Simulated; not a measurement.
# H3LaNi, a composed functional: a self-consistent calculation at fixed positions

Program: an electronic-structure code (development build), plane waves with its own PAW datasets. The cell is a known structure type with other elements put in, then strained and with its atoms displaced. It was generated, and needn't be a real material.

## Input

Lengths are in Å, energies in eV and positions fractional. Keys for the starting density, mixing and convergence are left out.

```yaml
crystal:
  lattice:
    - [3.619132, 0.038329, -0.019458]
    - [0.038329, 3.777451, 0.019332]
    - [-0.019458, 0.019332, 3.642041]
  atoms:
    - { symbol: H, position: [0.50471, 0.00771, 0.999674] }
    - { symbol: H, position: [0.987615, 0.505763, 0.017508] }
    - { symbol: H, position: [0.00863, 0.014521, 0.498629] }
    - { symbol: La, position: [0.513022, 0.514017, 0.497733] }
    - { symbol: Ni, position: [0.99141, 0.006635, 0.984571], spin: 2.0 }
kpoints:
  mp_grid: { grid: [3, 3, 3], shift: [0, 0, 0] }
magnetization:
  spin_polarized: true
scf:
  occupations: { method: methfessel_paxton, width: 0.0206 }
hamiltonian:
  pseudopotentials: { kind: paw }
  xc: { preset: r2scan0, exx: 0.138 }
basis:
  ecutwfc: 500
```

## Result

The hybrid ran on the mesh above. Its free energy and density were then corrected to a 5×5×5 mesh, by adding the change that an r2SCAN run showed between the two meshes.

- Free energy: -12158.4833 eV per cell, -2431.6967 eV per atom (its zero depends on the PAW datasets)
- Valence electrons: 32
- k-points at the start of the run: 14
- Spin: collinear, with every site's spin moment under 0.01 μB

Electrons near each atom are the smooth valence density's integral over a sphere (radii in Å: H 0.66, La 1.40, Ni 1.38). The spheres may overlap, only waves up to 11 Å⁻¹ are summed, and the values aren't ionic charges.

| Atom | Electrons |
|---|---|
| H 1 | 0.67 |
| H 2 | 0.66 |
| H 3 | 0.67 |
| La 4 | 8.25 |
| Ni 5 | 17.94 |

Long-wave Fourier components of the smooth valence density, as its integral over the cell times exp(-iG·r), in electrons:

| h k l | d, Å | Re | Im |
|---|---|---|---|
| 0 1 0 | 3.777 | 10.3 | -0.22 |
| 0 0 1 | 3.642 | 10.3 | 1.28 |
| 1 0 0 | 3.618 | 10.4 | 1.30 |
| 1 1 0 | 2.640 | 15.2 | -0.43 |
| 0 1 1 | 2.635 | 15.3 | 0.61 |
| 0 1 -1 | 2.608 | 15.0 | -2.09 |
| 1 -1 0 | 2.586 | 14.9 | 1.17 |
| 1 0 -1 | 2.581 | 15.0 | -0.65 |
| 1 0 1 | 2.553 | 14.7 | 1.74 |
| 1 1 -1 | 2.138 | 7.82 | -0.58 |
| 1 1 1 | 2.137 | 7.78 | 1.64 |
| 1 -1 -1 | 2.124 | 7.82 | -0.14 |
| 1 -1 1 | 2.094 | 7.58 | 2.03 |
| 0 2 0 | 1.888 | 12.2 | -1.16 |

This state isn't known to be the ground state.
